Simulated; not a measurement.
# Rh2Li2O4, r2SCAN with spin-orbit coupling: a self-consistent calculation at fixed positions

Program: an electronic-structure code (development build), plane waves with its own PAW datasets. The cell matches entry 1008161 of the Crystallography Open Database, at 1.038 times its volume per atom.

## Input

Lengths are in Å, energies in eV and positions fractional. Keys for the starting density, mixing and convergence are left out.

```yaml
crystal:
  lattice:
    - [3.057469, 0.0, 0.0]
    - [-3.057468, 5.295698, 0.0]
    - [-1.528734, 0.882616, 4.825809]
  atoms:
    - { symbol: Rh, position: [0.0, 0.0, 0.0], spin: 1, spin_axis: [-0.2975, 0.17176, 0.93914] }
    - { symbol: Rh, position: [0.0, 0.5, 0.0], spin: 1, spin_axis: [-0.2975, 0.17176, 0.93914] }
    - { symbol: Li, position: [0.5, 0.25, 0.5] }
    - { symbol: Li, position: [0.5, 0.75, 0.5] }
    - { symbol: O, position: [0.25, 0.375, 0.75] }
    - { symbol: O, position: [0.25, 0.875, 0.75] }
    - { symbol: O, position: [0.75, 0.125, 0.25] }
    - { symbol: O, position: [0.75, 0.625, 0.25] }
kpoints:
  mp_grid: { grid: [7, 4, 4], shift: [0.5, 0.0, 0.5] }
magnetization:
  noncollinear: true
  spin_orbit: true
scf:
  occupations: { method: fermi_dirac }
hamiltonian:
  pseudopotentials: { kind: paw_fr }
  xc: r2scan
basis:
  ecutwfc: 500
```

## Result

- Free energy: -15501.8443 eV per cell, -1937.7305 eV per atom (its zero depends on the PAW datasets)
- Energy extrapolated to zero smearing: -15501.8442 eV per cell
- Valence electrons: 64
- k-points at the start of the run: 56
- Spin: spinor wavefunctions, with every site's spin moment under 0.01 μB

Electrons near each atom are the smooth valence density's integral over a sphere (radii in Å: Rh 1.40, Li 1.40, O 0.95). The spheres may overlap, only waves up to 11 Å⁻¹ are summed, and the values aren't ionic charges.

| Atom | Electrons |
|---|---|
| Rh 1 | 16.29 |
| Rh 2 | 16.29 |
| Li 3 | 3.19 |
| Li 4 | 3.19 |
| O 5 | 5.65 |
| O 6 | 5.65 |
| O 7 | 5.65 |
| O 8 | 5.65 |

Long-wave Fourier components of the smooth valence density, as its integral over the cell times exp(-iG·r), in electrons:

| h k l | d, Å | Re | Im |
|---|---|---|---|
| 0 0 1 | 4.826 | 23.0 | 0.00 |
| 0 2 0 | 2.605 | 15.3 | 0.00 |
| 1 0 0 | 2.605 | 15.3 | 0.00 |
| 1 -2 -1 | 2.605 | 15.3 | 0.00 |
| 0 2 1 | 2.487 | 5.73 | 0.00 |
| 1 0 -1 | 2.487 | 5.73 | 0.00 |
| 1 -2 0 | 2.487 | 5.73 | 0.00 |
| 0 0 2 | 2.413 | 5.64 | 0.00 |
| 0 2 -1 | 2.137 | 30.8 | 0.00 |
| 1 0 1 | 2.137 | 30.8 | 0.00 |
| 1 -2 -2 | 2.137 | 30.8 | 0.00 |
| 0 2 2 | 1.954 | 10.1 | 0.00 |
| 1 0 -2 | 1.954 | 10.1 | 0.00 |
| 1 -2 1 | 1.954 | 10.1 | 0.00 |

This state isn't known to be the ground state.
